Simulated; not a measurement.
# Rb2Zn2Sb2, r2SCAN: a self-consistent calculation at fixed positions

Program: an electronic-structure code (development build), plane waves with its own PAW datasets. The cell is a known structure type with other elements put in, at an estimated volume. It was generated, and needn't be a real material.

## Input

Lengths are in Å, energies in eV and positions fractional. Keys for the starting density, mixing and convergence are left out.

```yaml
crystal:
  lattice:
    - [4.652684, 0.0, 0.0]
    - [-2.326342, 4.029347, 0.0]
    - [0.0, 0.0, 10.760612]
  atoms:
    - { symbol: Rb, position: [0.0, 0.0, 0.0] }
    - { symbol: Rb, position: [0.0, 0.0, 0.5] }
    - { symbol: Zn, position: [0.3333, 0.6667, 0.75] }
    - { symbol: Zn, position: [0.6666, 0.3333, 0.25] }
    - { symbol: Sb, position: [0.3333, 0.6667, 0.25] }
    - { symbol: Sb, position: [0.6666, 0.3333, 0.75] }
kpoints:
  mp_grid: { grid: [5, 5, 2], shift: [0.0, 0.0, 0.0] }
magnetization:
  spin_polarized: false
scf:
  occupations: { method: fermi_dirac }
  lower_state_search: "off"
hamiltonian:
  pseudopotentials: { kind: paw }
  xc: r2scan
basis:
  ecutwfc: 500
```

## Result

- Free energy: -26208.4975 eV per cell, -4368.0829 eV per atom (its zero depends on the PAW datasets)
- Energy extrapolated to zero smearing: -26208.4953 eV per cell
- Valence electrons: 72
- k-points at the start of the run: 18
- Spin: not polarised

Electrons near each atom are the smooth valence density's integral over a sphere (radii in Å: Rb 1.40, Zn 1.40, Sb 1.40). The spheres may overlap, only waves up to 11 Å⁻¹ are summed, and the values aren't ionic charges.

| Atom | Electrons |
|---|---|
| Rb 1 | 7.49 |
| Rb 2 | 7.49 |
| Zn 3 | 11.14 |
| Zn 4 | 11.14 |
| Sb 5 | 13.21 |
| Sb 6 | 13.21 |

Long-wave Fourier components of the smooth valence density, as its integral over the cell times exp(-iG·r), in electrons:

| h k l | d, Å | Re | Im |
|---|---|---|---|
| 0 0 2 | 5.380 | -32.7 | 0.00 |
| 0 1 0 | 4.029 | -9.42 | 0.00 |
| 1 0 0 | 4.029 | -9.42 | -0.01 |
| 1 -1 0 | 4.029 | -9.42 | -0.01 |
| 0 1 1 | 3.773 | 2.10 | 0.00 |
| 0 1 -1 | 3.773 | -2.10 | 0.00 |
| 1 0 1 | 3.773 | -2.10 | 0.00 |
| 1 0 -1 | 3.773 | 2.10 | 0.00 |
| 1 -1 1 | 3.773 | 2.10 | 0.00 |
| 1 -1 -1 | 3.773 | -2.10 | 0.00 |
| 0 1 2 | 3.225 | 27.3 | 0.00 |
| 0 1 -2 | 3.225 | 27.3 | 0.00 |
| 1 0 2 | 3.225 | 27.3 | 0.01 |
| 1 0 -2 | 3.225 | 27.3 | 0.01 |

This state isn't known to be the ground state.
